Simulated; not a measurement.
# Pb4S8Ta2, a composed functional: a self-consistent calculation at fixed positions

Program: an electronic-structure code (development build), plane waves with its own PAW datasets. The cell is a known structure type with other elements put in, then strained and with its atoms displaced. It was generated, and needn't be a real material.

## Input

Lengths are in Å, energies in eV and positions fractional. Keys for the starting density, mixing and convergence are left out.

```yaml
crystal:
  lattice:
    - [-0.075988, 5.712188, 5.666407]
    - [5.547108, 0.013128, 5.577291]
    - [5.50924, 5.585203, 0.050996]
  atoms:
    - { symbol: Pb, position: [0.637438, 0.630163, 0.617319] }
    - { symbol: Pb, position: [0.140936, 0.630996, 0.611201] }
    - { symbol: Pb, position: [0.642086, 0.604706, 0.134276] }
    - { symbol: Pb, position: [0.618369, 0.136162, 0.611225] }
    - { symbol: S, position: [0.385065, 0.377266, 0.375257] }
    - { symbol: S, position: [0.382063, 0.886807, 0.848339] }
    - { symbol: S, position: [0.369224, 0.385314, 0.854767] }
    - { symbol: S, position: [0.867163, 0.379426, 0.881832] }
    - { symbol: S, position: [0.864607, 0.373345, 0.376248] }
    - { symbol: S, position: [0.873226, 0.871129, 0.860412] }
    - { symbol: S, position: [0.3737, 0.852266, 0.379807] }
    - { symbol: S, position: [0.861037, 0.879768, 0.396381] }
    - { symbol: Ta, position: [0.991275, 0.017559, 0.990621] }
    - { symbol: Ta, position: [0.254352, 0.248746, 0.257936] }
kpoints:
  mp_grid: { grid: [3, 3, 3], shift: [0.0, 0.0, 0.0] }
magnetization:
  spin_polarized: false
scf:
  occupations: { method: fermi_dirac }
  lower_state_search: "off"
hamiltonian:
  pseudopotentials: { kind: paw }
  xc:
    exchange: { pbe: { weight: 1.0, kappa: 1.092, mu: 0.2174 } }
    correlation: lyp
basis:
  ecutwfc: 420
```

## Result

- Free energy: -74668.2323 eV per cell, -5333.4452 eV per atom (its zero depends on the PAW datasets)
- Energy extrapolated to zero smearing: -74668.0606 eV per cell
- Valence electrons: 130
- k-points at the start of the run: 14
- Spin: not polarised

Electrons near each atom are the smooth valence density's integral over a sphere (radii in Å: Pb 1.40, S 1.32, Ta 1.40). The spheres may overlap, only waves up to 11 Å⁻¹ are summed, and the values aren't ionic charges.

| Atom | Electrons |
|---|---|
| Pb 1 | 12.02 |
| Pb 2 | 12.07 |
| Pb 3 | 12.05 |
| Pb 4 | 12.08 |
| S 5 | 5.47 |
| S 6 | 5.34 |
| S 7 | 5.37 |
| S 8 | 5.48 |
| S 9 | 5.41 |
| S 10 | 5.36 |
| S 11 | 5.42 |
| S 12 | 5.41 |
| Ta 13 | 10.93 |
| Ta 14 | 10.89 |

Long-wave Fourier components of the smooth valence density, as its integral over the cell times exp(-iG·r), in electrons:

| h k l | d, Å | Re | Im |
|---|---|---|---|
| 1 0 0 | 6.580 | -6.85 | 7.78 |
| 1 1 1 | 6.462 | -6.77 | -8.10 |
| 0 1 0 | 6.442 | -7.44 | 4.10 |
| 0 0 1 | 6.385 | -10.5 | 5.97 |
| 1 0 1 | 5.640 | 4.39 | 1.92 |
| 1 1 0 | 5.595 | 1.51 | -0.33 |
| 0 1 1 | 5.565 | -1.45 | -0.03 |
| 2 1 1 | 4.022 | 16.8 | 2.62 |
| 1 -1 0 | 4.002 | 16.4 | -1.48 |
| 1 0 -1 | 3.958 | 16.8 | 0.72 |
| 1 2 1 | 3.933 | 16.6 | -1.53 |
| 0 1 -1 | 3.924 | 16.5 | -4.63 |
| 1 1 2 | 3.922 | 16.5 | 2.79 |
| 2 0 1 | 3.439 | 18.0 | 21.0 |

This state isn't known to be the ground state.
